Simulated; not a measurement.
# Br3NaGe, BLYP: a self-consistent calculation at fixed positions

Program: an electronic-structure code (development build), plane waves with its own PAW datasets. The cell is a known structure type with other elements put in, then strained and with its atoms displaced. It was generated, and needn't be a real material.

## Input

Lengths are in Å, energies in eV and positions fractional. Keys for the starting density, mixing and convergence are left out.

```yaml
crystal:
  lattice:
    - [3.775363, 2.135327, 3.094843]
    - [-3.757254, 2.094969, 3.100978]
    - [-0.025897, -4.19015, 3.070515]
  atoms:
    - { symbol: Br, position: [0.46998, 0.027892, 0.49946] }
    - { symbol: Br, position: [0.494646, 0.479545, 0.977055] }
    - { symbol: Br, position: [0.982791, 0.492658, 0.483344] }
    - { symbol: Na, position: [0.001067, 0.037007, 0.049243] }
    - { symbol: Ge, position: [0.498276, 0.547914, 0.529117] }
kpoints:
  mp_grid: { grid: [4, 4, 4], shift: [0.0, 0.0, 0.0] }
magnetization:
  spin_polarized: false
scf:
  occupations: { method: cold, width: 0.0855 }
  lower_state_search: "off"
hamiltonian:
  pseudopotentials: { kind: paw }
  xc: blyp
basis:
  ecutwfc: 420
```

## Result

- Free energy: -14182.7153 eV per cell, -2836.5431 eV per atom (its zero depends on the PAW datasets)
- Energy extrapolated to zero smearing: -14182.7153 eV per cell
- Valence electrons: 44
- k-points at the start of the run: 36
- Spin: not polarised

Electrons near each atom are the smooth valence density's integral over a sphere (radii in Å: Br 1.40, Na 1.40, Ge 1.40). The spheres may overlap, only waves up to 11 Å⁻¹ are summed, and the values aren't ionic charges.

| Atom | Electrons |
|---|---|
| Br 1 | 6.15 |
| Br 2 | 6.18 |
| Br 3 | 6.13 |
| Na 4 | 8.04 |
| Ge 5 | 12.81 |

Long-wave Fourier components of the smooth valence density, as its integral over the cell times exp(-iG·r), in electrons:

| h k l | d, Å | Re | Im |
|---|---|---|---|
| 1 0 0 | 5.327 | -9.54 | -0.81 |
| 0 1 0 | 5.301 | -9.31 | -0.11 |
| 0 0 1 | 5.192 | -9.74 | -0.05 |
| 0 1 1 | 3.767 | 11.7 | -8.46 |
| 1 -1 0 | 3.766 | 13.2 | 2.82 |
| 1 0 1 | 3.749 | 13.3 | -4.84 |
| 1 1 0 | 3.749 | 13.1 | -4.81 |
| 1 0 -1 | 3.688 | 13.1 | 5.29 |
| 0 1 -1 | 3.654 | 13.6 | -0.20 |
| 1 1 1 | 3.089 | 5.82 | 2.66 |
| 1 -1 -1 | 3.063 | 5.84 | -0.97 |
| 1 -1 1 | 3.034 | 5.62 | -0.12 |
| 1 1 -1 | 2.992 | 5.64 | 1.72 |
| 2 0 0 | 2.664 | 21.8 | 1.58 |

This state isn't known to be the ground state.
